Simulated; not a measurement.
# Bi4FeS7, PBEsol with spin-orbit coupling: a self-consistent calculation at fixed positions

Program: an electronic-structure code (development build), plane waves with its own PAW datasets. The cell is strained, with displaced atoms. It was generated, and needn't be a real material.

## Input

Lengths are in Å, energies in eV and positions fractional. Keys for the starting density, mixing and convergence are left out.

```yaml
crystal:
  lattice:
    - [-0.030523, 4.011997, -0.050227]
    - [6.40082, -2.055082, -0.103569]
    - [3.168914, 0.122363, -11.35128]
  atoms:
    - { symbol: Bi, position: [0.171892, 0.26828, 0.077729] }
    - { symbol: Bi, position: [0.864376, 0.745484, 0.930021] }
    - { symbol: Bi, position: [0.325585, 0.639656, 0.341163] }
    - { symbol: Bi, position: [0.695173, 0.402576, 0.643802] }
    - { symbol: Fe, position: [0.954451, 0.970485, 0.508619] }
    - { symbol: S, position: [0.930291, 0.923311, 0.299824] }
    - { symbol: S, position: [0.027309, 0.055161, 0.711939] }
    - { symbol: S, position: [0.25428, 0.498386, 0.863028] }
    - { symbol: S, position: [0.742615, 0.500395, 0.149862] }
    - { symbol: S, position: [0.311092, 0.698693, 0.559122] }
    - { symbol: S, position: [0.683337, 0.286921, 0.447059] }
    - { symbol: S, position: [0.489003, 0.003286, 0.006382] }
kpoints:
  mp_grid: { grid: [5, 3, 2], shift: [0.0, 0.5, 0.5] }
magnetization:
  noncollinear: true
  spin_orbit: true
scf:
  occupations: { method: fermi_dirac }
hamiltonian:
  pseudopotentials: { kind: paw_fr }
  xc: pbesol
basis:
  ecutwfc: 420
```

## Result

- Free energy: -59775.0508 eV per cell, -4981.2542 eV per atom (its zero depends on the PAW datasets)
- Energy extrapolated to zero smearing: -59774.9200 eV per cell
- Valence electrons: 118
- k-points at the start of the run: 15
- Spin: spinor wavefunctions, with every site's spin moment under 0.01 μB

Electrons near each atom are the smooth valence density's integral over a sphere (radii in Å: Bi 1.40, Fe 1.40, S 1.32). The spheres may overlap, only waves up to 11 Å⁻¹ are summed, and the values aren't ionic charges.

| Atom | Electrons |
|---|---|
| Bi 1 | 12.78 |
| Bi 2 | 12.74 |
| Bi 3 | 12.74 |
| Bi 4 | 12.72 |
| Fe 5 | 15.13 |
| S 6 | 5.26 |
| S 7 | 5.14 |
| S 8 | 5.24 |
| S 9 | 5.25 |
| S 10 | 5.27 |
| S 11 | 5.17 |
| S 12 | 5.17 |

Long-wave Fourier components of the smooth valence density, as its integral over the cell times exp(-iG·r), in electrons:

| h k l | d, Å | Re | Im |
|---|---|---|---|
| 0 0 1 | 11.282 | -7.61 | -0.72 |
| 0 1 1 | 6.174 | -3.28 | -3.10 |
| 0 1 0 | 6.115 | -4.08 | 5.46 |
| 0 0 2 | 5.641 | 22.6 | -2.89 |
| 0 1 2 | 4.912 | -12.8 | 2.59 |
| 0 1 -1 | 4.824 | -9.08 | -3.39 |
| 1 -1 0 | 3.836 | 19.7 | 0.08 |
| 1 0 0 | 3.787 | 15.5 | 3.49 |
| 0 0 3 | 3.761 | 7.94 | 4.31 |
| 1 0 1 | 3.720 | -12.7 | -3.41 |
| 0 1 3 | 3.718 | -33.3 | 0.49 |
| 1 -1 -1 | 3.707 | -7.92 | -2.88 |
| 0 1 -2 | 3.654 | 37.7 | -0.64 |
| 1 -1 1 | 3.561 | 15.5 | -0.50 |

A later search on this cell and these settings reached a state 100 meV per atom lower, so the state above isn't the ground state.
